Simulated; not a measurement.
# Ge4Nd4Sn2, PBE: a self-consistent calculation at fixed positions

Program: an electronic-structure code (development build), plane waves with its own PAW datasets. The cell is a known structure type with other elements put in, then strained and with its atoms displaced. It was generated, and needn't be a real material.

## Input

Lengths are in Å, energies in eV and positions fractional. Keys for the starting density, mixing and convergence are left out.

```yaml
crystal:
  lattice:
    - [7.451639, -0.029904, 0.073033]
    - [-0.029904, 7.533947, -0.116097]
    - [0.042137, -0.066983, 4.31018]
  atoms:
    - { symbol: Ge, position: [0.345371, 0.87736, 0.983408] }
    - { symbol: Ge, position: [0.115848, 0.346971, 0.073962] }
    - { symbol: Ge, position: [0.635346, 0.121527, 0.969681] }
    - { symbol: Ge, position: [0.87766, 0.626169, 0.037021] }
    - { symbol: Nd, position: [0.200806, 0.651738, 0.448983] }
    - { symbol: Nd, position: [0.312556, 0.210598, 0.502544] }
    - { symbol: Nd, position: [0.814435, 0.317753, 0.488113] }
    - { symbol: Nd, position: [0.668636, 0.861125, 0.450382] }
    - { symbol: Sn, position: [0.987642, 0.026055, 0.981651] }
    - { symbol: Sn, position: [0.530781, 0.528655, 0.986429] }
kpoints:
  mp_grid: { grid: [3, 3, 4], shift: [0.0, 0.5, 0.5] }
magnetization:
  spin_polarized: false
scf:
  occupations: { method: fermi_dirac }
  lower_state_search: "off"
hamiltonian:
  pseudopotentials: { kind: paw }
  xc: pbe
basis:
  ecutwfc: 420
```

## Result

- Free energy: -58551.6276 eV per cell, -5855.1628 eV per atom (its zero depends on the PAW datasets)
- Energy extrapolated to zero smearing: -58550.4840 eV per cell
- Valence electrons: 140
- k-points at the start of the run: 18
- Spin: not polarised

Electrons near each atom are the smooth valence density's integral over a sphere (radii in Å: Ge 1.40, Nd 1.40, Sn 1.40). The spheres may overlap, only waves up to 11 Å⁻¹ are summed, and the values aren't ionic charges.

| Atom | Electrons |
|---|---|
| Ge 1 | 12.94 |
| Ge 2 | 13.21 |
| Ge 3 | 13.07 |
| Ge 4 | 12.96 |
| Nd 5 | 11.57 |
| Nd 6 | 11.62 |
| Nd 7 | 11.61 |
| Nd 8 | 11.57 |
| Sn 9 | 12.33 |
| Sn 10 | 12.29 |

Long-wave Fourier components of the smooth valence density, as its integral over the cell times exp(-iG·r), in electrons:

| h k l | d, Å | Re | Im |
|---|---|---|---|
| 0 1 0 | 7.531 | 0.94 | -4.80 |
| 1 0 0 | 7.450 | 1.24 | 1.81 |
| 1 -1 0 | 5.317 | -8.74 | 7.80 |
| 1 1 0 | 5.277 | -6.80 | -3.39 |
| 0 0 1 | 4.308 | 28.5 | -8.77 |
| 0 1 -1 | 3.790 | 1.17 | -4.29 |
| 0 2 0 | 3.765 | -1.97 | -4.51 |
| 1 0 1 | 3.761 | 1.26 | -3.77 |
| 2 0 0 | 3.725 | -8.01 | -2.77 |
| 1 0 -1 | 3.699 | 5.12 | 10.1 |
| 0 1 1 | 3.691 | 5.39 | 10.3 |
| 1 -1 1 | 3.407 | 9.34 | -3.97 |
| 1 -2 0 | 3.371 | -11.9 | 8.57 |
| 1 2 0 | 3.350 | 6.72 | 6.30 |

This state isn't known to be the ground state.
